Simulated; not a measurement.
# O3Cu2Sr, PBE +U: a self-consistent calculation at fixed positions

Program: an electronic-structure code (development build), plane waves with its own PAW datasets. The cell is strained, with displaced atoms. It was generated, and needn't be a real material.

## Input

Lengths are in Å, energies in eV and positions fractional. Keys for the starting density, mixing and convergence are left out.

```yaml
crystal:
  lattice:
    - [3.866475, -0.105456, -0.058437]
    - [2.088323, -6.05567, -0.022198]
    - [0.051916, 0.004241, -3.485134]
  atoms:
    - { symbol: O, position: [0.495704, 0.980236, 0.011941] }
    - { symbol: Cu, position: [0.308963, 0.330747, 0.023599], spin: 0.53 }
    - { symbol: Cu, position: [0.653255, 0.675231, 0.991291], spin: -0.53 }
    - { symbol: O, position: [0.172306, 0.650363, 0.014822] }
    - { symbol: O, position: [0.848346, 0.328395, 0.984663] }
    - { symbol: Sr, position: [0.011977, 0.986079, 0.528814] }
kpoints:
  mp_grid: { grid: [5, 3, 5], shift: [0.5, 0.5, 0.0] }
magnetization:
  spin_polarized: true
scf:
  occupations: { method: gaussian, width: 0.0124 }
  lower_state_search: "off"
hamiltonian:
  pseudopotentials: { kind: paw }
  xc: pbe
  hubbard:
    projectors: all-electron-ortho-atomic
    sites: [{ species: Cu, l: d, u: 2.17, j: 0.9 }]
basis:
  ecutwfc: 420
```

## Result

- Free energy: -18496.2127 eV per cell, -3082.7021 eV per atom (its zero depends on the PAW datasets)
- Valence electrons: 66
- Spin: collinear
- Total spin moment of the cell: about -0.7 μB

Electrons near each atom are the smooth valence density's integral over a sphere (radii in Å: O 0.95, Cu 1.40, Sr 1.40). The spheres may overlap, only waves up to 11 Å⁻¹ are summed, and the values aren't ionic charges. The spin moments are the program's own, from other spheres that don't overlap.

| Atom | Electrons | Spin moment, μB |
|---|---|---|
| O 1 | 5.68 | -0.02 |
| Cu 2 | 19.10 | -0.22 |
| Cu 3 | 19.19 | -0.16 |
| O 4 | 5.65 | -0.10 |
| O 5 | 5.65 | -0.09 |
| Sr 6 | 8.12 | 0.00 |

Long-wave Fourier components of the smooth valence density, as its integral over the cell times exp(-iG·r), in electrons:

| h k l | d, Å | Re | Im |
|---|---|---|---|
| 0 1 0 | 5.997 | -8.95 | 1.29 |
| 1 1 0 | 3.734 | -12.2 | -2.45 |
| 1 0 0 | 3.620 | -8.60 | -2.63 |
| 0 0 1 | 3.484 | 39.7 | -0.79 |
| 0 1 -1 | 3.017 | -16.4 | -1.01 |
| 0 1 1 | 3.008 | -20.1 | 1.44 |
| 0 2 0 | 2.998 | -11.1 | 2.05 |
| 1 2 0 | 2.854 | 19.5 | 0.93 |
| 1 -1 0 | 2.706 | 18.9 | 4.65 |
| 1 1 1 | 2.584 | -16.3 | -0.32 |
| 1 0 1 | 2.548 | -18.9 | -0.16 |
| 1 1 -1 | 2.512 | -21.4 | -4.05 |
| 1 0 -1 | 2.474 | -12.6 | -2.71 |
| 0 2 -1 | 2.277 | -18.0 | -0.42 |

This state isn't known to be the ground state.
